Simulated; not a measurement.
# NSeH3, PBE: a self-consistent calculation at fixed positions

Program: an electronic-structure code (development build), plane waves with its own PAW datasets. The system is an isolated atom, molecule or cluster in a periodic box.

## Input

Lengths are in Å, energies in eV and positions fractional. Keys for the starting density, mixing and convergence are left out.

```yaml
crystal:
  lattice:
    - [11.644503, 0.0, 0.0]
    - [0.0, 12.262694, 0.0]
    - [0.0, 0.0, 10.00582]
  atoms:
    - { symbol: "N", position: [0.543828816, 0.552465542, 0.466771143] }
    - { symbol: Se, position: [0.40108435, 0.490714831, 0.47906252] }
    - { symbol: H, position: [0.59891565, 0.492288166, 0.500882713] }
    - { symbol: H, position: [0.551296477, 0.619135261, 0.525356922] }
    - { symbol: H, position: [0.437039163, 0.380864739, 0.533228857] }
kpoints:
  mp_grid: { grid: [1, 1, 1], shift: [0.0, 0.0, 0.0] }
magnetization:
  spin_polarized: false
scf:
  occupations: { method: cold, width: 0.0582 }
  lower_state_search: "off"
hamiltonian:
  pseudopotentials: { kind: paw }
  xc: pbe
basis:
  ecutwfc: 420
```

## Result

- Free energy: -5900.0939 eV per cell, -1180.0188 eV per atom (its zero depends on the PAW datasets)
- Energy extrapolated to zero smearing: -5900.0939 eV per cell
- Valence electrons: 24
- k-points at the start of the run: 1
- Spin: not polarised

Electrons near each atom are the smooth valence density's integral over a sphere (radii in Å: N 1.02, Se 1.40, H 0.66). The spheres may overlap, only waves up to 11 Å⁻¹ are summed, and the values aren't ionic charges.

| Atom | Electrons |
|---|---|
| N 1 | 5.32 |
| Se 2 | 15.37 |
| H 3 | 0.93 |
| H 4 | 0.98 |
| H 5 | 0.68 |

Long-wave Fourier components of the smooth valence density, as its integral over the cell times exp(-iG·r), in electrons:

| h k l | d, Å | Re | Im |
|---|---|---|---|
| 0 1 0 | 12.263 | -22.6 | 0.66 |
| 1 0 0 | 11.645 | -19.9 | -7.30 |
| 0 0 1 | 10.006 | -22.6 | -2.80 |
| 1 1 0 | 8.444 | 17.3 | 6.39 |
| 1 -1 0 | 8.444 | 20.0 | 7.89 |
| 0 1 1 | 7.753 | 21.6 | 2.12 |
| 0 1 -1 | 7.753 | 21.1 | -3.34 |
| 1 0 1 | 7.589 | 18.0 | 9.26 |
| 1 0 -1 | 7.589 | 19.5 | 4.59 |
| 1 1 1 | 6.453 | -15.9 | -8.23 |
| 1 1 -1 | 6.453 | -16.9 | -3.94 |
| 1 -1 1 | 6.453 | -17.9 | -9.89 |
| 1 -1 -1 | 6.453 | -20.0 | -5.08 |
| 0 2 0 | 6.131 | 19.0 | -1.11 |

This state isn't known to be the ground state.
